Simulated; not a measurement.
# Ta7B4C4, r2SCAN: a self-consistent calculation at fixed positions

Program: an electronic-structure code (development build), plane waves with its own PAW datasets. The cell is a known structure type with other elements put in, then strained and with its atoms displaced. It was generated, and needn't be a real material.

## Input

Lengths are in Å, energies in eV and positions fractional. Keys for the starting density, mixing and convergence are left out.

```yaml
crystal:
  lattice:
    - [0.06675, 3.247518, -0.025254]
    - [3.155896, 0.065453, -0.032593]
    - [1.778008, 1.783129, -16.304254]
  atoms:
    - { symbol: Ta, position: [0.639522, 0.627003, 0.709404] }
    - { symbol: Ta, position: [0.321546, 0.348542, 0.289691] }
    - { symbol: B, position: [0.547932, 0.554059, 0.885721] }
    - { symbol: B, position: [0.439347, 0.452849, 0.114479] }
    - { symbol: Ta, position: [0.213312, 0.231499, 0.569064] }
    - { symbol: Ta, position: [0.796889, 0.772433, 0.430576] }
    - { symbol: B, position: [0.558643, 0.06736, 0.940549] }
    - { symbol: B, position: [0.469456, 0.984048, 0.055933] }
    - { symbol: C, position: [0.142419, 0.116415, 0.709327] }
    - { symbol: C, position: [0.823375, 0.887175, 0.299225] }
    - { symbol: Ta, position: [0.095954, 0.023396, 0.834993] }
    - { symbol: Ta, position: [0.913154, 0.924137, 0.162326] }
    - { symbol: Ta, position: [0.052611, 0.497204, 0.995171] }
    - { symbol: C, position: [0.729169, 0.70152, 0.567376] }
    - { symbol: C, position: [0.282785, 0.28959, 0.432976] }
kpoints:
  mp_grid: { grid: [6, 6, 2], shift: [0.0, 0.0, 0.0] }
magnetization:
  spin_polarized: false
scf:
  occupations: { method: fermi_dirac }
  lower_state_search: "off"
hamiltonian:
  pseudopotentials: { kind: paw }
  xc: r2scan
basis:
  ecutwfc: 500
```

## Result

- Free energy: -71253.0033 eV per cell, -4750.2002 eV per atom (its zero depends on the PAW datasets)
- Energy extrapolated to zero smearing: -71252.9528 eV per cell
- Valence electrons: 119
- k-points at the start of the run: 40
- Spin: not polarised

Electrons near each atom are the smooth valence density's integral over a sphere (radii in Å: Ta 1.40, B 1.15, C 1.06). The spheres may overlap, only waves up to 11 Å⁻¹ are summed, and the values aren't ionic charges.

| Atom | Electrons |
|---|---|
| Ta 1 | 11.40 |
| Ta 2 | 11.39 |
| B 3 | 3.35 |
| B 4 | 3.18 |
| Ta 5 | 11.45 |
| Ta 6 | 11.50 |
| B 7 | 3.43 |
| B 8 | 3.34 |
| C 9 | 4.12 |
| C 10 | 4.09 |
| Ta 11 | 11.71 |
| Ta 12 | 11.52 |
| Ta 13 | 11.60 |
| C 14 | 4.04 |
| C 15 | 4.03 |

Long-wave Fourier components of the smooth valence density, as its integral over the cell times exp(-iG·r), in electrons:

| h k l | d, Å | Re | Im |
|---|---|---|---|
| 0 0 1 | 16.271 | -3.02 | 0.58 |
| 0 0 2 | 8.136 | -1.29 | 0.87 |
| 0 0 3 | 5.424 | 0.93 | 0.21 |
| 0 0 4 | 4.068 | 3.60 | 0.59 |
| 0 0 5 | 3.254 | 1.65 | 1.86 |
| 1 0 1 | 3.234 | 8.73 | -3.30 |
| 1 0 0 | 3.224 | 10.9 | -3.31 |
| 0 1 1 | 3.145 | 1.09 | 0.27 |
| 0 1 0 | 3.133 | 1.46 | 0.85 |
| 1 0 2 | 3.122 | 6.64 | -0.36 |
| 1 0 -1 | 3.096 | 4.31 | -1.18 |
| 0 1 2 | 3.045 | -6.53 | 0.22 |
| 0 1 -1 | 3.012 | 1.13 | 1.18 |
| 1 0 3 | 2.922 | 3.73 | -1.14 |

This state isn't known to be the ground state.
